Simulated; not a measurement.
# K2S4Lu2, a composed functional: a self-consistent calculation at fixed positions

Program: an electronic-structure code (development build), plane waves with its own PAW datasets. The cell is a known structure type with other elements put in, at an estimated volume, with no exact symmetry. It was generated, and needn't be a real material.

## Input

Lengths are in Å, energies in eV and positions fractional. Keys for the starting density, mixing and convergence are left out.

```yaml
crystal:
  lattice:
    - [3.38662044, 0.01011275, -0.05142598]
    - [-1.68455173, 2.92921267, 0.027341]
    - [-0.25180776, 0.00920658, 16.88809435]
  atoms:
    - { symbol: K, position: [0.958056, 0.892125, 0.97589] }
    - { symbol: K, position: [0.949043, 0.070092, 0.480218] }
    - { symbol: S, position: [0.361827, 0.755389, 0.158155] }
    - { symbol: S, position: [0.727983, 0.339435, 0.651529] }
    - { symbol: S, position: [0.256126, 0.638272, 0.335404] }
    - { symbol: S, position: [0.667832, 0.293911, 0.833474] }
    - { symbol: Lu, position: [0.966292, 0.025956, 0.256907] }
    - { symbol: Lu, position: [0.989446, 0.996043, 0.732333] }
kpoints:
  mp_grid: { grid: [6, 6, 1], shift: [0.0, 0.5, 0.5] }
magnetization:
  spin_polarized: false
scf:
  occupations: { method: gaussian, width: 0.0728 }
  lower_state_search: "off"
hamiltonian:
  pseudopotentials: { kind: paw }
  xc: { exchange: { pbe: 0.32, b88: 0.68 }, correlation: pbe }
basis:
  ecutwfc: 420
```

## Result

- Free energy: -36218.8614 eV per cell, -4527.3577 eV per atom (its zero depends on the PAW datasets)
- Energy extrapolated to zero smearing: -36218.8614 eV per cell
- Valence electrons: 92
- k-points at the start of the run: 18
- Spin: not polarised

Electrons near each atom are the smooth valence density's integral over a sphere (radii in Å: K 1.40, S 1.32, Lu 1.40). The spheres may overlap, only waves up to 11 Å⁻¹ are summed, and the values aren't ionic charges.

| Atom | Electrons |
|---|---|
| K 1 | 7.87 |
| K 2 | 7.89 |
| S 3 | 5.48 |
| S 4 | 5.78 |
| S 5 | 5.83 |
| S 6 | 5.53 |
| Lu 7 | 23.61 |
| Lu 8 | 23.54 |

Long-wave Fourier components of the smooth valence density, as its integral over the cell times exp(-iG·r), in electrons:

| h k l | d, Å | Re | Im |
|---|---|---|---|
| 0 0 1 | 16.882 | -4.06 | -0.01 |
| 0 0 2 | 8.441 | -40.3 | 0.62 |
| 0 0 3 | 5.627 | 9.55 | 1.97 |
| 0 0 4 | 4.221 | 38.3 | 10.4 |
| 0 0 5 | 3.377 | -13.2 | -1.79 |
| 1 0 0 | 2.940 | 39.9 | 7.87 |
| 0 1 0 | 2.934 | 38.5 | -1.48 |
| 1 -1 0 | 2.925 | 33.1 | 8.21 |
| 1 0 -1 | 2.909 | 1.69 | -1.12 |
| 1 -1 -1 | 2.895 | -13.5 | -7.10 |
| 0 1 1 | 2.892 | 2.02 | 5.39 |
| 0 1 -1 | 2.890 | -5.72 | 5.79 |
| 1 0 1 | 2.884 | -9.21 | -0.13 |
| 1 -1 1 | 2.869 | 10.3 | -4.21 |

This state isn't known to be the ground state.
